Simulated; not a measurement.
# SnHgK2Se4, a composed functional: a self-consistent calculation at fixed positions

Program: an electronic-structure code (development build), plane waves with its own PAW datasets. The cell matches entry 1535475 of the Crystallography Open Database, at 1.008 times its volume per atom.

## Input

Lengths are in Å, energies in eV and positions fractional. Keys for the starting density, mixing and convergence are left out.

```yaml
crystal:
  lattice:
    - [-4.045172, 4.045172, 3.48443]
    - [4.045172, -4.045172, 3.48443]
    - [4.045172, 4.045172, -3.48443]
  atoms:
    - { symbol: Sn, position: [0.5, 0.5, 0.0] }
    - { symbol: Hg, position: [0.0, 0.0, 0.0] }
    - { symbol: K, position: [0.5, 0.0, 0.5] }
    - { symbol: K, position: [0.0, 0.5, 0.5] }
    - { symbol: Se, position: [0.5641, 0.5641, 0.6556] }
    - { symbol: Se, position: [0.4359, 0.0915, 0.0] }
    - { symbol: Se, position: [0.9085, 0.9085, 0.3444] }
    - { symbol: Se, position: [0.0915, 0.4359, 0.0] }
kpoints:
  mp_grid: { grid: [2, 2, 2], shift: [0, 0, 0] }
magnetization:
  spin_polarized: false
scf:
  occupations: { method: methfessel_paxton, width: 0.0744 }
hamiltonian:
  pseudopotentials: { kind: paw }
  xc: { preset: r2scan0, exx: 0.295 }
basis:
  ecutwfc: 500
```

## Result

The hybrid ran on the mesh above. Its free energy and density were then corrected to a 4×4×3 mesh, by adding the change that an r2SCAN run showed between the two meshes.

- Free energy: -44864.2566 eV per cell, -5608.0321 eV per atom (its zero depends on the PAW datasets)
- Valence electrons: 116
- k-points at the start of the run: 4
- Spin: not polarised

Electrons near each atom are the smooth valence density's integral over a sphere (radii in Å: Sn 1.40, Hg 1.40, K 1.40, Se 1.40). The spheres may overlap, only waves up to 11 Å⁻¹ are summed, and the values aren't ionic charges.

| Atom | Electrons |
|---|---|
| Sn 1 | 12.23 |
| Hg 2 | 18.56 |
| K 3 | 7.82 |
| K 4 | 7.82 |
| Se 5 | 15.03 |
| Se 6 | 15.03 |
| Se 7 | 15.03 |
| Se 8 | 15.03 |

Long-wave Fourier components of the smooth valence density, as its integral over the cell times exp(-iG·r), in electrons:

| h k l | d, Å | Re | Im |
|---|---|---|---|
| 0 0 1 | 5.721 | 26.8 | 0.00 |
| 1 -1 0 | 5.721 | 26.8 | 0.00 |
| 0 1 0 | 5.280 | 3.40 | 0.00 |
| 0 1 -1 | 5.280 | 3.40 | 0.00 |
| 1 0 0 | 5.280 | 3.40 | 0.00 |
| 1 0 -1 | 5.280 | 3.40 | 0.00 |
| 1 -1 1 | 4.045 | 8.99 | 0.00 |
| 1 -1 -1 | 4.045 | 8.99 | 0.00 |
| 1 1 -1 | 3.484 | -12.9 | 0.00 |
| 2 -1 -1 | 3.211 | 5.69 | 33.3 |
| 0 1 1 | 3.211 | 5.69 | -33.3 |
| 0 1 -2 | 3.211 | 5.69 | -33.3 |
| 1 0 1 | 3.211 | 5.69 | -33.3 |
| 1 0 -2 | 3.211 | 5.69 | -33.3 |

This state isn't known to be the ground state.
